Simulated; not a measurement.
# Cs3Cl6Sc, PBE: a self-consistent calculation at fixed positions

Program: an electronic-structure code (development build), plane waves with its own PAW datasets. The cell matches entry 7700432 of the Crystallography Open Database, at 0.986 times its volume per atom.

## Input

Lengths are in Å, energies in eV and positions fractional. Keys for the starting density, mixing and convergence are left out.

```yaml
crystal:
  lattice:
    - [0.0, 5.537659, 5.537659]
    - [5.537659, 0.0, 5.537659]
    - [5.537659, 5.537659, 0.0]
  atoms:
    - { symbol: Cs, position: [0.25, 0.25, 0.25] }
    - { symbol: Cs, position: [0.75, 0.75, 0.75] }
    - { symbol: Cs, position: [0.5, 0.5, 0.5] }
    - { symbol: Cl, position: [0.238, 0.762, 0.762] }
    - { symbol: Cl, position: [0.762, 0.238, 0.762] }
    - { symbol: Cl, position: [0.762, 0.238, 0.238] }
    - { symbol: Cl, position: [0.238, 0.762, 0.238] }
    - { symbol: Cl, position: [0.762, 0.762, 0.238] }
    - { symbol: Cl, position: [0.238, 0.238, 0.762] }
    - { symbol: Sc, position: [0.0, 0.0, 0.0] }
kpoints:
  mp_grid: { grid: [3, 3, 3], shift: [0.0, 0.0, 0.0] }
magnetization:
  spin_polarized: false
scf:
  occupations: { method: fermi_dirac }
  lower_state_search: "off"
hamiltonian:
  pseudopotentials: { kind: paw }
  xc: pbe
basis:
  ecutwfc: 420
```

## Result

- Free energy: -25644.3828 eV per cell, -2564.4383 eV per atom (its zero depends on the PAW datasets)
- Energy extrapolated to zero smearing: -25644.3828 eV per cell
- Valence electrons: 80
- k-points at the start of the run: 4
- Spin: not polarised

Electrons near each atom are the smooth valence density's integral over a sphere (radii in Å: Cs 1.40, Cl 1.28, Sc 1.40). The spheres may overlap, only waves up to 11 Å⁻¹ are summed, and the values aren't ionic charges.

| Atom | Electrons |
|---|---|
| Cs 1 | 6.67 |
| Cs 2 | 6.67 |
| Cs 3 | 6.84 |
| Cl 4 | 6.23 |
| Cl 5 | 6.23 |
| Cl 6 | 6.23 |
| Cl 7 | 6.23 |
| Cl 8 | 6.23 |
| Cl 9 | 6.23 |
| Sc 10 | 9.27 |

Long-wave Fourier components of the smooth valence density, as its integral over the cell times exp(-iG·r), in electrons:

| h k l | d, Å | Re | Im |
|---|---|---|---|
| 0 0 1 | 6.394 | 5.15 | 0.00 |
| 0 1 0 | 6.394 | 5.15 | 0.00 |
| 1 0 0 | 6.394 | 5.15 | 0.00 |
| 1 1 1 | 6.394 | 5.15 | 0.00 |
| 0 1 1 | 5.538 | 14.5 | 0.00 |
| 1 0 1 | 5.538 | 14.5 | 0.00 |
| 1 1 0 | 5.538 | 14.5 | 0.00 |
| 1 2 1 | 3.916 | 11.8 | 0.00 |
| 2 1 1 | 3.916 | 11.8 | 0.00 |
| 0 1 -1 | 3.916 | 11.8 | 0.00 |
| 1 0 -1 | 3.916 | 11.8 | 0.00 |
| 1 1 2 | 3.916 | 11.8 | 0.00 |
| 1 -1 0 | 3.916 | 11.8 | 0.00 |
| 0 1 2 | 3.339 | 2.39 | 0.00 |

This state isn't known to be the ground state.
